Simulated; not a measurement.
# I6Rb2Sn, r2SCAN: a self-consistent calculation at fixed positions

Program: an electronic-structure code (development build), plane waves with its own PAW datasets. The cell is a known structure type with other elements put in, then strained and with its atoms displaced. It was generated, and needn't be a real material.

## Input

Lengths are in Å, energies in eV and positions fractional. Keys for the starting density, mixing and convergence are left out.

```yaml
crystal:
  lattice:
    - [0.050952, 5.729007, 5.643305]
    - [5.996847, -0.014309, 5.708566]
    - [6.048145, 5.845565, -0.065607]
  atoms:
    - { symbol: I, position: [0.705489, 0.267965, 0.227253] }
    - { symbol: I, position: [0.235882, 0.746296, 0.267596] }
    - { symbol: I, position: [0.248931, 0.763441, 0.767288] }
    - { symbol: I, position: [0.762137, 0.232473, 0.732609] }
    - { symbol: I, position: [0.263168, 0.245426, 0.756347] }
    - { symbol: I, position: [0.753673, 0.754213, 0.250181] }
    - { symbol: Rb, position: [0.245714, 0.247736, 0.227252] }
    - { symbol: Rb, position: [0.787907, 0.775216, 0.704962] }
    - { symbol: Sn, position: [0.01356, 0.983973, 0.017469] }
kpoints:
  mp_grid: { grid: [3, 3, 3], shift: [0.0, 0.0, 0.5] }
magnetization:
  spin_polarized: false
scf:
  occupations: { method: fermi_dirac }
  lower_state_search: "off"
hamiltonian:
  pseudopotentials: { kind: paw }
  xc: r2scan
basis:
  ecutwfc: 500
```

## Result

- Free energy: -57771.5592 eV per cell, -6419.0621 eV per atom (its zero depends on the PAW datasets)
- Energy extrapolated to zero smearing: -57771.5479 eV per cell
- Valence electrons: 134
- k-points at the start of the run: 14
- Spin: not polarised

Electrons near each atom are the smooth valence density's integral over a sphere (radii in Å: I 1.40, Rb 1.40, Sn 1.40). The spheres may overlap, only waves up to 11 Å⁻¹ are summed, and the values aren't ionic charges.

| Atom | Electrons |
|---|---|
| I 1 | 15.08 |
| I 2 | 15.13 |
| I 3 | 15.11 |
| I 4 | 15.08 |
| I 5 | 15.08 |
| I 6 | 15.11 |
| Rb 7 | 7.43 |
| Rb 8 | 7.43 |
| Sn 9 | 12.06 |

Long-wave Fourier components of the smooth valence density, as the integral over the cell of the density times exp(-iG·r), in electrons:

| h k l | d, Å | Re | Im |
|---|---|---|---|
| 0 0 1 | 6.822 | 12.2 | -1.41 |
| 0 1 0 | 6.745 | 15.1 | 1.14 |
| 1 1 1 | 6.716 | 14.5 | -0.78 |
| 1 0 0 | 6.641 | 11.5 | -1.62 |
| 0 1 1 | 5.996 | 27.0 | 1.66 |
| 1 0 1 | 5.793 | 25.2 | -1.55 |
| 1 1 0 | 5.708 | 27.0 | 7.45 |
| 1 1 2 | 4.203 | -2.55 | -5.28 |
| 1 2 1 | 4.135 | -4.04 | 5.84 |
| 1 0 -1 | 4.134 | -5.21 | -5.49 |
| 1 -1 0 | 4.130 | -3.18 | -8.11 |
| 0 1 -1 | 4.113 | -5.22 | -6.18 |
| 2 1 1 | 4.020 | -6.74 | 3.30 |
| 0 1 2 | 3.613 | -1.59 | -0.96 |

This state isn't known to be the ground state.
